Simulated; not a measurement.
# Np2Mn4, a composed functional +U: a self-consistent calculation at fixed positions

Program: an electronic-structure code (development build), plane waves with its own PAW datasets. The cell matches entry 1523177 of the Crystallography Open Database, at 1.036 times its volume per atom.

## Input

Lengths are in Å, energies in eV and positions fractional. Keys for the starting density, mixing and convergence are left out.

```yaml
crystal:
  lattice:
    - [0.0, 3.657921, 3.657921]
    - [3.657921, 0.0, 3.657921]
    - [3.657921, 3.657921, 0.0]
  atoms:
    - { symbol: Np, position: [0.0, 0.0, 0.0] }
    - { symbol: Np, position: [0.25, 0.25, 0.25] }
    - { symbol: Mn, position: [0.625, 0.625, 0.625] }
    - { symbol: Mn, position: [0.125, 0.625, 0.625] }
    - { symbol: Mn, position: [0.625, 0.625, 0.125] }
    - { symbol: Mn, position: [0.625, 0.125, 0.625] }
kpoints:
  mp_grid: { grid: [4, 4, 4], shift: [0.0, 0.0, 0.0] }
magnetization:
  spin_polarized: false
scf:
  occupations: { method: fermi_dirac, width: 0.0272 }
hamiltonian:
  pseudopotentials: { kind: paw }
  xc: { exchange: { rpbe: 0.32, rpw86: 0.68 }, correlation: pbe }
  hubbard:
    projectors: all-electron-ortho-atomic
    sites:
      - { species: Mn, l: d, u_eff: 2.48 }
      - { species: Np, l: f, u_eff: 3.53 }
basis:
  ecutwfc: 420
```

## Result

- Free energy: -44925.6466 eV per cell, -7487.6078 eV per atom (its zero depends on the PAW datasets)
- Energy extrapolated to zero smearing: -44925.6314 eV per cell
- Valence electrons: 90
- k-points at the start of the run: 36 (the crystal's symmetry wasn't imposed)
- Spin: not polarised

Electrons near each atom are the smooth valence density's integral over a sphere (radii in Å: Np 1.40, Mn 1.40). The spheres may overlap, only waves up to 11 Å⁻¹ are summed, and the values aren't ionic charges.

| Atom | Electrons |
|---|---|
| Np 1 | 12.21 |
| Np 2 | 12.23 |
| Mn 3 | 14.76 |
| Mn 4 | 14.75 |
| Mn 5 | 14.75 |
| Mn 6 | 14.75 |

Eigenvalues of the Hubbard occupation matrices (for one spin):

- Np 1 5f: 0.04 0.05 0.05 0.06 0.06 0.82 0.88
- Np 2 5f: 0.04 0.04 0.05 0.05 0.05 0.80 0.93
- Mn 3 3d: 0.52 0.53 0.60 0.64 0.67
- Mn 4 3d: 0.51 0.53 0.57 0.66 0.68
- Mn 5 3d: 0.53 0.54 0.58 0.64 0.67
- Mn 6 3d: 0.52 0.53 0.58 0.65 0.67

Long-wave Fourier components of the smooth valence density, as the integral over the cell of the density times exp(-iG·r), in electrons:

| h k l | d, Å | Re | Im |
|---|---|---|---|
| 0 0 1 | 4.224 | -7.92 | 7.92 |
| 0 1 0 | 4.224 | -7.92 | 7.92 |
| 1 0 0 | 4.224 | -7.92 | 7.90 |
| 1 1 1 | 4.224 | -7.92 | -7.92 |
| 0 1 1 | 3.658 | 0.03 | 0.00 |
| 1 0 1 | 3.658 | -0.03 | 0.00 |
| 0 1 -1 | 2.587 | 10.1 | -0.01 |
| 1 0 -1 | 2.587 | 10.1 | 0.01 |
| 1 1 2 | 2.587 | 10.1 | 0.00 |
| 1 2 1 | 2.587 | 10.1 | 0.00 |
| 1 -1 0 | 2.587 | 10.1 | 0.00 |
| 2 1 1 | 2.587 | 10.1 | 0.00 |
| 0 1 2 | 2.206 | 15.3 | 15.2 |
| 0 2 1 | 2.206 | 15.2 | 15.2 |

This state isn't known to be the ground state. Spin polarisation was switched off, and a magnetic state may lie much lower.
